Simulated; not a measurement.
# KAlN3O6, a composed functional: a self-consistent calculation at fixed positions

Program: an electronic-structure code (development build), plane waves with its own PAW datasets. The cell is a known structure type with other elements put in, at an estimated volume. It was generated, and needn't be a real material.

## Input

Lengths are in Å, energies in eV and positions fractional. Keys for the starting density, mixing and convergence are left out.

```yaml
crystal:
  lattice:
    - [5.170531, 0.0, 0.0]
    - [0.0, 5.170531, 0.0]
    - [0.0, 0.0, 5.170531]
  atoms:
    - { symbol: K, position: [0.0, 0.0, 0.0] }
    - { symbol: Al, position: [0.5, 0.5, 0.5] }
    - { symbol: "N", position: [0.0, 0.5, 0.5] }
    - { symbol: "N", position: [0.5, 0.0, 0.5] }
    - { symbol: "N", position: [0.5, 0.5, 0.0] }
    - { symbol: O, position: [0.0, 0.24, 0.5] }
    - { symbol: O, position: [0.0, 0.76, 0.5] }
    - { symbol: O, position: [0.5, 0.0, 0.24] }
    - { symbol: O, position: [0.5, 0.0, 0.76] }
    - { symbol: O, position: [0.24, 0.5, 0.0] }
    - { symbol: O, position: [0.76, 0.5, 0.0] }
kpoints:
  mp_grid: { grid: [4, 4, 4], shift: [0.0, 0.0, 0.0] }
magnetization:
  spin_polarized: false
scf:
  occupations: { method: tetrahedron }
  lower_state_search: "off"
hamiltonian:
  pseudopotentials: { kind: paw }
  xc: { exchange: slater, correlation: pbe }
basis:
  ecutwfc: 420
```

## Result

- Free energy: -6340.6530 eV per cell, -576.4230 eV per atom (its zero depends on the PAW datasets)
- Valence electrons: 63
- k-points at the start of the run: 11
- Spin: not polarised

Electrons near each atom are the smooth valence density's integral over a sphere (radii in Å: K 1.40, Al 1.40, N 1.02, O 0.95). The spheres may overlap, only waves up to 11 Å⁻¹ are summed, and the values aren't ionic charges.

| Atom | Electrons |
|---|---|
| K 1 | 7.83 |
| Al 2 | 1.61 |
| N 3 | 5.36 |
| N 4 | 5.36 |
| N 5 | 5.36 |
| O 6 | 5.62 |
| O 7 | 5.62 |
| O 8 | 5.62 |
| O 9 | 5.62 |
| O 10 | 5.62 |
| O 11 | 5.62 |

Long-wave Fourier components of the smooth valence density, as its integral over the cell times exp(-iG·r), in electrons:

| h k l | d, Å | Re | Im |
|---|---|---|---|
| 0 0 1 | 5.170 | 2.01 | 0.00 |
| 0 1 0 | 5.170 | 2.01 | 0.00 |
| 1 0 0 | 5.170 | 2.01 | 0.00 |
| 0 1 1 | 3.656 | -6.39 | 0.00 |
| 0 1 -1 | 3.656 | -6.39 | 0.00 |
| 1 0 1 | 3.656 | -6.39 | 0.00 |
| 1 0 -1 | 3.656 | -6.39 | 0.00 |
| 1 1 0 | 3.656 | -6.39 | 0.00 |
| 1 -1 0 | 3.656 | -6.39 | 0.00 |
| 1 1 1 | 2.985 | 12.1 | 0.00 |
| 1 1 -1 | 2.985 | 12.1 | 0.00 |
| 1 -1 1 | 2.985 | 12.1 | 0.00 |
| 1 -1 -1 | 2.985 | 12.1 | 0.00 |
| 0 0 2 | 2.585 | 19.9 | 0.00 |

This state isn't known to be the ground state.
